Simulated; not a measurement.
# Y3NbO, r2SCAN with spin-orbit coupling: a self-consistent calculation at fixed positions

Program: an electronic-structure code (development build), plane waves with its own PAW datasets. The cell is a known structure type with other elements put in, at an estimated volume. It was generated, and needn't be a real material.

## Input

Lengths are in Å, energies in eV and positions fractional. Keys for the starting density, mixing and convergence are left out.

```yaml
crystal:
  lattice:
    - [4.760363, 0.0, 0.0]
    - [0.0, 4.760363, 0.0]
    - [0.0, 0.0, 4.760363]
  atoms:
    - { symbol: "Y", position: [0.0, 0.5, 0.5] }
    - { symbol: "Y", position: [0.5, 0.0, 0.5] }
    - { symbol: "Y", position: [0.5, 0.5, 0.0] }
    - { symbol: Nb, position: [0.0, 0.0, 0.0], spin: 1, spin_axis: [1.0, 0.0, 0.0] }
    - { symbol: O, position: [0.5, 0.5, 0.5] }
kpoints:
  mp_grid: { grid: [4, 4, 4], shift: [0.0, 0.0, 0.0] }
magnetization:
  noncollinear: true
  spin_orbit: true
scf:
  occupations: { method: gaussian, width: 0.1148 }
hamiltonian:
  pseudopotentials: { kind: paw_fr }
  xc: r2scan
basis:
  ecutwfc: 500
```

## Result

- Free energy: -16694.6428 eV per cell, -3338.9286 eV per atom (its zero depends on the PAW datasets)
- Energy extrapolated to zero smearing: -16694.6255 eV per cell
- Valence electrons: 52
- k-points at the start of the run: 18
- Spin: spinor wavefunctions
- Total spin moment of the cell: about (0.9, 0.0, 0.0) μB

Electrons near each atom are the smooth valence density's integral over a sphere (radii in Å: Y 1.40, Nb 1.40, O 0.95). The spheres may overlap, only waves up to 11 Å⁻¹ are summed, and the values aren't ionic charges. The spin moments are the program's own, under a smooth weight round each atom that overlaps its neighbours', so an atom can show some of a neighbour's spin and they needn't add up to the total.

| Atom | Electrons | Spin moment (x, y, z), μB |
|---|---|---|
| Y 1 | 8.98 | -0.02, 0.00, 0.00 |
| Y 2 | 8.98 | -0.02, 0.00, 0.00 |
| Y 3 | 8.98 | -0.02, 0.00, 0.00 |
| Nb 4 | 11.13 | 0.58, 0.00, 0.00 |
| O 5 | 5.77 | -0.01, 0.00, 0.00 |

Long-wave Fourier components of the smooth valence density, as its integral over the cell times exp(-iG·r), in electrons:

| h k l | d, Å | Re | Im |
|---|---|---|---|
| 0 0 1 | 4.760 | -3.24 | 0.00 |
| 0 1 0 | 4.760 | -3.24 | 0.00 |
| 1 0 0 | 4.760 | -3.24 | 0.00 |
| 0 1 1 | 3.366 | 6.36 | 0.00 |
| 0 1 -1 | 3.366 | 6.36 | 0.00 |
| 1 0 1 | 3.366 | 6.36 | 0.00 |
| 1 0 -1 | 3.366 | 6.36 | 0.00 |
| 1 1 0 | 3.366 | 6.36 | 0.00 |
| 1 -1 0 | 3.366 | 6.36 | 0.00 |
| 1 1 1 | 2.748 | 15.8 | 0.00 |
| 1 1 -1 | 2.748 | 15.8 | 0.00 |
| 1 -1 1 | 2.748 | 15.8 | 0.00 |
| 1 -1 -1 | 2.748 | 15.8 | 0.00 |
| 0 0 2 | 2.380 | 20.4 | 0.00 |

A later search on this cell and these settings reached a state 3.2 meV per atom lower, so the state above isn't the ground state.
